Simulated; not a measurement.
# Ge4P8, PBE: a self-consistent calculation at fixed positions

Program: an electronic-structure code (development build), plane waves with its own PAW datasets. The cell is a known structure type with other elements put in, then strained and with its atoms displaced. It was generated, and needn't be a real material.

## Input

Lengths are in Å, energies in eV and positions fractional. Keys for the starting density, mixing and convergence are left out.

```yaml
crystal:
  lattice:
    - [5.7757, -0.012971, 0.017328]
    - [-0.012971, 5.809564, 0.037691]
    - [0.017328, 0.037691, 5.7858]
  atoms:
    - { symbol: Ge, position: [0.026925, 0.997983, 0.987919] }
    - { symbol: Ge, position: [0.474957, 0.985754, 0.474315] }
    - { symbol: Ge, position: [0.499139, 0.457494, 0.952575] }
    - { symbol: Ge, position: [0.00951, 0.532047, 0.49541] }
    - { symbol: P, position: [0.361457, 0.360957, 0.336754] }
    - { symbol: P, position: [0.116756, 0.661738, 0.885959] }
    - { symbol: P, position: [0.932227, 0.074417, 0.596471] }
    - { symbol: P, position: [0.608047, 0.870428, 0.128125] }
    - { symbol: P, position: [0.616513, 0.619913, 0.627547] }
    - { symbol: P, position: [0.915798, 0.402044, 0.10243] }
    - { symbol: P, position: [0.064144, 0.866238, 0.339888] }
    - { symbol: P, position: [0.398321, 0.082918, 0.886827] }
kpoints:
  mp_grid: { grid: [3, 3, 3], shift: [0.0, 0.5, 0.0] }
magnetization:
  spin_polarized: false
scf:
  occupations: { method: fermi_dirac }
  lower_state_search: "off"
hamiltonian:
  pseudopotentials: { kind: paw }
  xc: pbe
basis:
  ecutwfc: 420
```

## Result

- Free energy: -23219.8640 eV per cell, -1934.9887 eV per atom (its zero depends on the PAW datasets)
- Energy extrapolated to zero smearing: -23219.8141 eV per cell
- Valence electrons: 96
- k-points at the start of the run: 14
- Spin: not polarised

Electrons near each atom are the smooth valence density's integral over a sphere (radii in Å: Ge 1.40, P 1.39). The spheres may overlap, only waves up to 11 Å⁻¹ are summed, and the values aren't ionic charges.

| Atom | Electrons |
|---|---|
| Ge 1 | 13.76 |
| Ge 2 | 13.23 |
| Ge 3 | 13.35 |
| Ge 4 | 13.35 |
| P 5 | 4.49 |
| P 6 | 4.93 |
| P 7 | 4.72 |
| P 8 | 4.69 |
| P 9 | 4.62 |
| P 10 | 4.61 |
| P 11 | 5.22 |
| P 12 | 4.87 |

Long-wave Fourier components of the smooth valence density, as its integral over the cell times exp(-iG·r), in electrons:

| h k l | d, Å | Re | Im |
|---|---|---|---|
| 0 1 0 | 5.809 | 2.16 | 3.16 |
| 0 0 1 | 5.785 | 1.21 | 0.61 |
| 1 0 0 | 5.776 | 1.71 | -5.57 |
| 0 1 1 | 4.126 | 0.47 | -8.55 |
| 1 -1 0 | 4.105 | 1.04 | -7.98 |
| 1 0 1 | 4.100 | -1.28 | -2.10 |
| 1 1 0 | 4.087 | -0.93 | 1.93 |
| 1 0 -1 | 4.075 | -0.29 | 1.18 |
| 0 1 -1 | 4.073 | 0.14 | -2.05 |
| 1 1 1 | 3.359 | 33.3 | 6.96 |
| 1 -1 -1 | 3.356 | 30.1 | -7.89 |
| 1 -1 1 | 3.340 | 32.8 | 2.09 |
| 1 1 -1 | 3.317 | 32.2 | -5.99 |
| 0 2 0 | 2.905 | 36.8 | 3.60 |

This state isn't known to be the ground state.
